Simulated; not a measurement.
# Ru2Si2Gd2, r2SCAN: a self-consistent calculation at fixed positions

Program: an electronic-structure code (development build), plane waves with its own PAW datasets. The cell matches entry 1536480 of the Crystallography Open Database, at 1.032 times its volume per atom.

## Input

Lengths are in Å, energies in eV and positions fractional. Keys for the starting density, mixing and convergence are left out.

```yaml
crystal:
  lattice:
    - [4.21771164, 0.0, 0.0]
    - [0.0, 4.21771164, 0.0]
    - [0.0, 0.0, 6.65656575]
  atoms:
    - { symbol: Ru, position: [0.75, 0.25, 0.0] }
    - { symbol: Ru, position: [0.25, 0.75, 0.0] }
    - { symbol: Si, position: [0.25, 0.25, 0.175] }
    - { symbol: Si, position: [0.75, 0.75, 0.825] }
    - { symbol: Gd, position: [0.25, 0.25, 0.679] }
    - { symbol: Gd, position: [0.75, 0.75, 0.321] }
kpoints:
  mp_grid: { grid: [4, 4, 3], shift: [0.0, 0.0, 0.0] }
magnetization:
  spin_polarized: true
scf:
  occupations: { method: fermi_dirac }
hamiltonian:
  pseudopotentials: { kind: paw }
  xc: r2scan
basis:
  ecutwfc: 500
```

## Result

- Free energy: -31757.1762 eV per cell, -5292.8627 eV per atom (its zero depends on the PAW datasets)
- Energy extrapolated to zero smearing: -31757.1262 eV per cell
- Valence electrons: 76
- k-points at the start of the run: 26 (the crystal's symmetry wasn't imposed)
- Spin: collinear
- Total spin moment of the cell: about -15.2 μB

Electrons near each atom are the smooth valence density's integral over a sphere (radii in Å: Ru 1.40, Si 1.40, Gd 1.40). The spheres may overlap, only waves up to 11 Å⁻¹ are summed, and the values aren't ionic charges. The spin moments are the program's own, from other spheres that don't overlap.

| Atom | Electrons | Spin moment, μB |
|---|---|---|
| Ru 1 | 15.53 | 0.03 |
| Ru 2 | 15.53 | 0.03 |
| Si 3 | 3.83 | 0.03 |
| Si 4 | 3.83 | 0.03 |
| Gd 5 | 15.72 | -7.20 |
| Gd 6 | 15.72 | -7.20 |

Long-wave Fourier components of the smooth valence density, as its integral over the cell times exp(-iG·r), in electrons:

| h k l | d, Å | Re | Im |
|---|---|---|---|
| 0 0 1 | 6.657 | 18.1 | 0.00 |
| 0 1 1 | 3.563 | 18.5 | 0.00 |
| 0 1 -1 | 3.563 | -18.5 | 0.00 |
| 1 0 1 | 3.563 | 18.5 | 0.00 |
| 1 0 -1 | 3.563 | -18.5 | 0.00 |
| 0 0 2 | 3.328 | 5.12 | 0.00 |
| 1 1 0 | 2.982 | -3.48 | 0.00 |
| 1 -1 0 | 2.982 | 3.48 | 0.00 |
| 1 1 1 | 2.722 | 25.1 | 0.00 |
| 1 1 -1 | 2.722 | 25.1 | 0.00 |
| 1 -1 1 | 2.722 | -25.1 | 0.00 |
| 1 -1 -1 | 2.722 | -25.1 | 0.00 |
| 0 1 2 | 2.613 | -15.1 | 0.00 |
| 0 1 -2 | 2.613 | 15.1 | 0.00 |

This state isn't known to be the ground state.
